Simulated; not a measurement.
# Al2H6, revPBE: a self-consistent calculation at fixed positions

Program: an electronic-structure code (development build), plane waves with its own PAW datasets. The cell matches entry 4343802 of the Crystallography Open Database, at 0.973 times its volume per atom.

## Input

Lengths are in Å, energies in eV and positions fractional. Keys for the starting density, mixing and convergence are left out.

```yaml
crystal:
  lattice:
    - [2.19510975, 1.26734656, 3.88876605]
    - [-2.19510975, 1.26734656, 3.88876605]
    - [0.0, -2.53469311, 3.88876605]
  atoms:
    - { symbol: Al, position: [0.0, 0.0, 0.0] }
    - { symbol: Al, position: [0.5, 0.5, 0.5] }
    - { symbol: H, position: [0.878, 0.622, 0.25] }
    - { symbol: H, position: [0.25, 0.878, 0.622] }
    - { symbol: H, position: [0.622, 0.25, 0.878] }
    - { symbol: H, position: [0.122, 0.378, 0.75] }
    - { symbol: H, position: [0.75, 0.122, 0.378] }
    - { symbol: H, position: [0.378, 0.75, 0.122] }
kpoints:
  mp_grid: { grid: [5, 5, 5], shift: [0.0, 0.0, 0.0] }
magnetization:
  spin_polarized: false
scf:
  occupations: { method: fermi_dirac }
hamiltonian:
  pseudopotentials: { kind: paw }
  xc: revpbe
basis:
  ecutwfc: 420
```

## Result

- Free energy: -1174.7577 eV per cell, -146.8447 eV per atom (its zero depends on the PAW datasets)
- Energy extrapolated to zero smearing: -1174.7577 eV per cell
- Valence electrons: 12
- k-points at the start of the run: 19
- Spin: not polarised

Electrons near each atom are the smooth valence density's integral over a sphere (radii in Å: Al 1.40, H 0.66). The spheres may overlap, only waves up to 11 Å⁻¹ are summed, and the values aren't ionic charges.

| Atom | Electrons |
|---|---|
| Al 1 | 2.56 |
| Al 2 | 2.56 |
| H 3 | 0.76 |
| H 4 | 0.76 |
| H 5 | 0.76 |
| H 6 | 0.76 |
| H 7 | 0.76 |
| H 8 | 0.76 |

Long-wave Fourier components of the smooth valence density, as its integral over the cell times exp(-iG·r), in electrons:

| h k l | d, Å | Re | Im |
|---|---|---|---|
| 1 1 0 | 3.185 | 1.78 | 0.00 |
| 0 1 1 | 3.185 | 1.78 | 0.00 |
| 1 0 1 | 3.185 | 1.78 | 0.00 |
| 1 1 2 | 2.314 | -0.50 | 0.00 |
| 1 2 1 | 2.314 | -0.50 | 0.00 |
| 2 1 1 | 2.314 | -0.50 | 0.00 |
| 0 1 -1 | 2.195 | -1.71 | 0.00 |
| 1 0 -1 | 2.195 | -1.71 | 0.00 |
| 1 -1 0 | 2.195 | -1.71 | 0.00 |
| 2 2 2 | 1.944 | -3.23 | 0.00 |
| 0 1 2 | 1.912 | 2.36 | 0.00 |
| 0 2 1 | 1.912 | -2.36 | 0.00 |
| 1 0 2 | 1.912 | -2.36 | 0.00 |
| 1 2 0 | 1.912 | 2.36 | 0.00 |

This state isn't known to be the ground state.
